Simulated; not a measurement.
# O2AgFe, PBEsol: a self-consistent calculation at fixed positions

Program: an electronic-structure code (development build), plane waves with its own PAW datasets. The cell is a known structure type with other elements put in, at an estimated volume. It was generated, and needn't be a real material.

## Input

Lengths are in Å, energies in eV and positions fractional. Keys for the starting density, mixing and convergence are left out.

```yaml
crystal:
  lattice:
    - [0.0, 2.7510402, 0.0]
    - [2.97533107, -1.3755201, 0.0]
    - [1.77623679, 0.0, -5.47091518]
  atoms:
    - { symbol: O, position: [0.1457, 0.2914, 0.301] }
    - { symbol: O, position: [0.8543, 0.7086, 0.699] }
    - { symbol: Ag, position: [0.0, 0.0, 0.0] }
    - { symbol: Fe, position: [0.5, 0.0, 0.5], spin: 4, spin_axis: [1.0, 0.0, 0.0] }
kpoints:
  mp_grid: { grid: [7, 6, 4], shift: [0.5, 0.5, 0.5] }
magnetization:
  noncollinear: true
  spin_orbit: false
  spin_spiral: { q: [0.0, 0.0, 0.0] }
scf:
  occupations: { method: fermi_dirac }
hamiltonian:
  pseudopotentials: { kind: paw }
  xc: pbesol
basis:
  ecutwfc: 420
```

## Result

- Free energy: -13090.3917 eV per cell, -3272.5979 eV per atom (its zero depends on the PAW datasets)
- Energy extrapolated to zero smearing: -13090.3483 eV per cell
- Valence electrons: 47
- k-points at the start of the run: 84
- Spin: spinor wavefunctions

Electrons near each atom are the smooth valence density's integral over a sphere (radii in Å: O 0.95, Ag 1.40, Fe 1.40). The spheres may overlap, only waves up to 11 Å⁻¹ are summed, and the values aren't ionic charges. The spin moments are the program's own, under a smooth weight round each atom that overlaps its neighbours', so an atom can show some of a neighbour's spin and they needn't add up to the total. Each is in the spiral's frame at its atom.

| Atom | Electrons | Spin moment (x, y, z), μB |
|---|---|---|
| O 1 | 5.70 | 0.48, 0.00, 0.00 |
| O 2 | 5.70 | 0.48, 0.00, 0.00 |
| Ag 3 | 18.09 | 0.05, 0.00, 0.00 |
| Fe 4 | 16.93 | 2.50, 0.00, 0.00 |

Long-wave Fourier components of the smooth valence density, as the integral over the cell of the density times exp(-iG·r), in electrons:

| h k l | d, Å | Re | Im |
|---|---|---|---|
| 0 0 1 | 5.471 | -1.01 | 0.00 |
| 0 1 1 | 2.906 | -5.93 | 0.00 |
| 0 1 0 | 2.830 | 20.8 | 0.00 |
| 0 0 2 | 2.736 | 15.8 | 0.00 |
| 1 0 0 | 2.474 | 5.34 | 0.00 |
| 1 -1 0 | 2.474 | 5.34 | 0.00 |
| 1 0 1 | 2.378 | 13.1 | 0.00 |
| 1 -1 -1 | 2.378 | 13.1 | 0.00 |
| 0 1 2 | 2.365 | 25.7 | 0.00 |
| 0 1 -1 | 2.246 | 7.26 | 0.00 |
| 1 0 -1 | 2.148 | 21.8 | 0.00 |
| 1 -1 1 | 2.148 | 21.8 | 0.00 |
| 1 0 2 | 1.972 | -0.07 | 0.00 |
| 1 -1 -2 | 1.972 | -0.08 | 0.00 |

This state isn't known to be the ground state.
